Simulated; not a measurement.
# Cu4Zn2Si2S8, a composed functional +U: a self-consistent calculation at fixed positions

Program: an electronic-structure code (development build), plane waves with its own PAW datasets. The cell is strained, with displaced atoms. It was generated, and needn't be a real material.

## Input

Lengths are in Å, energies in eV and positions fractional. Keys for the starting density, mixing and convergence are left out.

```yaml
crystal:
  lattice:
    - [7.598965, -0.039366, -0.070258]
    - [-0.033876, 6.41647, 0.017347]
    - [-0.057996, 0.016641, 6.201463]
  atoms:
    - { symbol: Cu, position: [0.259912, 0.163971, 0.330273] }
    - { symbol: Cu, position: [0.253522, 0.835302, 0.84282] }
    - { symbol: Cu, position: [0.745331, 0.161438, 0.349421] }
    - { symbol: Cu, position: [0.739274, 0.82775, 0.835509] }
    - { symbol: Zn, position: [0.012276, 0.360887, 0.842545] }
    - { symbol: Zn, position: [0.49446, 0.648677, 0.346735] }
    - { symbol: Si, position: [0.000962, 0.67663, 0.343295] }
    - { symbol: Si, position: [0.500565, 0.33134, 0.843533] }
    - { symbol: S, position: [0.995572, 0.366143, 0.461248] }
    - { symbol: S, position: [0.499768, 0.63198, 0.959177] }
    - { symbol: S, position: [0.985783, 0.685429, 0.997477] }
    - { symbol: S, position: [0.508491, 0.312553, 0.500697] }
    - { symbol: S, position: [0.26339, 0.167107, 0.968184] }
    - { symbol: S, position: [0.242586, 0.827113, 0.485979] }
    - { symbol: S, position: [0.73679, 0.185121, 0.954227] }
    - { symbol: S, position: [0.763156, 0.818147, 0.447176] }
kpoints:
  mp_grid: { grid: [3, 3, 3], shift: [0.5, 0.0, 0.5] }
magnetization:
  spin_polarized: false
scf:
  occupations: { method: methfessel_paxton, width: 0.0427 }
  lower_state_search: "off"
hamiltonian:
  pseudopotentials: { kind: paw }
  xc:
    exchange: { pbe: { weight: 1.0, kappa: 0.7, mu: 0.1083 } }
    correlation: pbesol
  hubbard:
    projectors: all-electron-ortho-atomic
    sites: [{ species: Cu, l: d, u: 3.36, j: 0.56 }]
basis:
  ecutwfc: 420
```

## Result

- Free energy: -41166.6794 eV per cell, -2572.9175 eV per atom (its zero depends on the PAW datasets)
- Energy extrapolated to zero smearing: -41166.6794 eV per cell
- Valence electrons: 156
- k-points at the start of the run: 14
- Spin: not polarised

Electrons near each atom are the smooth valence density's integral over a sphere (radii in Å: Cu 1.40, Zn 1.40, Si 1.40, S 1.32). The spheres may overlap, only waves up to 11 Å⁻¹ are summed, and the values aren't ionic charges.

| Atom | Electrons |
|---|---|
| Cu 1 | 18.64 |
| Cu 2 | 18.75 |
| Cu 3 | 18.67 |
| Cu 4 | 18.61 |
| Zn 5 | 11.30 |
| Zn 6 | 11.32 |
| Si 7 | 3.97 |
| Si 8 | 4.10 |
| S 9 | 5.47 |
| S 10 | 5.54 |
| S 11 | 5.50 |
| S 12 | 5.53 |
| S 13 | 5.48 |
| S 14 | 5.45 |
| S 15 | 5.44 |
| S 16 | 5.49 |

Eigenvalues of the Hubbard occupation matrices (for one spin):

- Cu 1 3d: 0.98 0.98 0.99 0.99 0.99
- Cu 2 3d: 0.98 0.98 0.98 0.99 0.99
- Cu 3 3d: 0.98 0.98 0.99 0.99 0.99
- Cu 4 3d: 0.98 0.98 0.98 0.99 0.99

Long-wave Fourier components of the smooth valence density, as its integral over the cell times exp(-iG·r), in electrons:

| h k l | d, Å | Re | Im |
|---|---|---|---|
| 1 0 0 | 7.598 | -3.51 | -0.35 |
| 0 1 0 | 6.416 | 18.0 | 1.05 |
| 0 0 1 | 6.201 | -0.36 | 0.79 |
| 1 -1 0 | 4.927 | -1.30 | 8.35 |
| 1 1 0 | 4.877 | -2.70 | -9.87 |
| 1 0 -1 | 4.848 | 8.22 | -13.0 |
| 1 0 1 | 4.761 | 7.37 | 8.14 |
| 0 1 1 | 4.471 | -31.6 | 17.8 |
| 0 1 -1 | 4.447 | 30.0 | 20.4 |
| 1 -1 -1 | 3.888 | -0.39 | 7.12 |
| 1 1 -1 | 3.848 | -8.08 | 3.93 |
| 1 -1 1 | 3.828 | -4.05 | -8.68 |
| 1 1 1 | 3.819 | -4.09 | -8.77 |
| 2 0 0 | 3.799 | -41.7 | -0.49 |

This state isn't known to be the ground state.
